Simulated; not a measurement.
# PdCoO2Se2Na2Cu2, a composed functional +U: a self-consistent calculation at fixed positions

Program: an electronic-structure code (development build), plane waves with its own PAW datasets. The cell is a stack of two films. It was generated, and needn't be a real material.

## Input

Lengths are in Å, energies in eV and positions fractional. Keys for the starting density, mixing and convergence are left out.

```yaml
crystal:
  lattice:
    - [5.021185, 0.084605, -0.114878]
    - [-0.057146, -3.429209, -0.008563]
    - [-0.209746, 0.023146, 9.668713]
  atoms:
    - { symbol: Pd, position: [0.53793, 0.343144, 0.132648], spin: -1.0 }
    - { symbol: Co, position: [0.035839, 0.869965, 0.118256], spin: -3.0 }
    - { symbol: O, position: [0.867016, 0.389175, 0.06301], spin: 0.0 }
    - { symbol: O, position: [0.23303, 0.386464, 0.187448], spin: 0.0 }
    - { symbol: Se, position: [0.410904, 0.025368, 0.328657], spin: 0.0 }
    - { symbol: Se, position: [0.913566, 0.478301, 0.717831], spin: 0.0 }
    - { symbol: Na, position: [0.404398, 0.962402, 0.626109], spin: 0.0 }
    - { symbol: Na, position: [0.911368, 0.489913, 0.418403], spin: 0.0 }
    - { symbol: Cu, position: [0.376884, 0.474167, 0.879709], spin: -1.0 }
    - { symbol: Cu, position: [0.890838, 0.972724, 0.868981], spin: 1.0 }
kpoints:
  mp_grid: { grid: [4, 5, 2], shift: [0.0, 0.5, 0.0] }
magnetization:
  spin_polarized: true
scf:
  occupations: { method: fermi_dirac }
hamiltonian:
  pseudopotentials: { kind: paw }
  xc:
    exchange: { pbe: { weight: 1.0, kappa: 0.452, mu: 0.1242 } }
    correlation: { pbe: { weight: 1.0, beta: 0.0526 } }
  hubbard:
    projectors: all-electron-ortho-atomic
    sites:
      - { species: Co, l: d, u_eff: 1.89 }
      - { species: Cu, l: d, u_eff: 1.71 }
basis:
  ecutwfc: 420
```

## Result

- Free energy: -40056.6163 eV per cell, -4005.6616 eV per atom (its zero depends on the PAW datasets)
- Energy extrapolated to zero smearing: -40056.5449 eV per cell
- Valence electrons: 135
- k-points at the start of the run: 22
- Spin: collinear
- Total spin moment of the cell: about -2.0 μB

Electrons near each atom are the smooth valence density's integral over a sphere (radii in Å: Pd 1.40, Co 1.39, O 0.95, Se 1.40, Na 1.40, Cu 1.40). The spheres may overlap, only waves up to 11 Å⁻¹ are summed, and the values aren't ionic charges. The spin moments are the program's own, from other spheres that don't overlap.

| Atom | Electrons | Spin moment, μB |
|---|---|---|
| Pd 1 | 18.69 | -0.03 |
| Co 2 | 16.76 | -1.75 |
| O 3 | 5.71 | -0.07 |
| O 4 | 5.91 | 0.01 |
| Se 5 | 15.18 | -0.02 |
| Se 6 | 15.16 | 0.01 |
| Na 7 | 8.29 | 0.00 |
| Na 8 | 8.26 | 0.00 |
| Cu 9 | 18.14 | 0.00 |
| Cu 10 | 18.67 | -0.01 |

Long-wave Fourier components of the smooth valence density, as its integral over the cell times exp(-iG·r), in electrons:

| h k l | d, Å | Re | Im |
|---|---|---|---|
| 0 0 1 | 9.661 | 33.3 | -1.81 |
| 1 0 0 | 5.015 | 5.37 | -2.67 |
| 0 0 2 | 4.831 | -16.5 | 1.48 |
| 1 0 -1 | 4.535 | 17.0 | -12.1 |
| 1 0 1 | 4.372 | -4.16 | 15.2 |
| 1 0 -2 | 3.560 | 1.03 | 7.59 |
| 0 1 0 | 3.428 | -5.39 | -9.13 |
| 1 0 2 | 3.404 | 2.64 | -0.31 |
| 0 1 -1 | 3.237 | 1.60 | 5.35 |
| 0 1 1 | 3.224 | -11.7 | -11.9 |
| 0 0 3 | 3.220 | -18.9 | -9.67 |
| 1 -1 0 | 2.875 | 2.71 | -19.5 |
| 0 1 -2 | 2.803 | 1.26 | 0.17 |
| 0 1 2 | 2.788 | -1.79 | 6.17 |

This state isn't known to be the ground state.
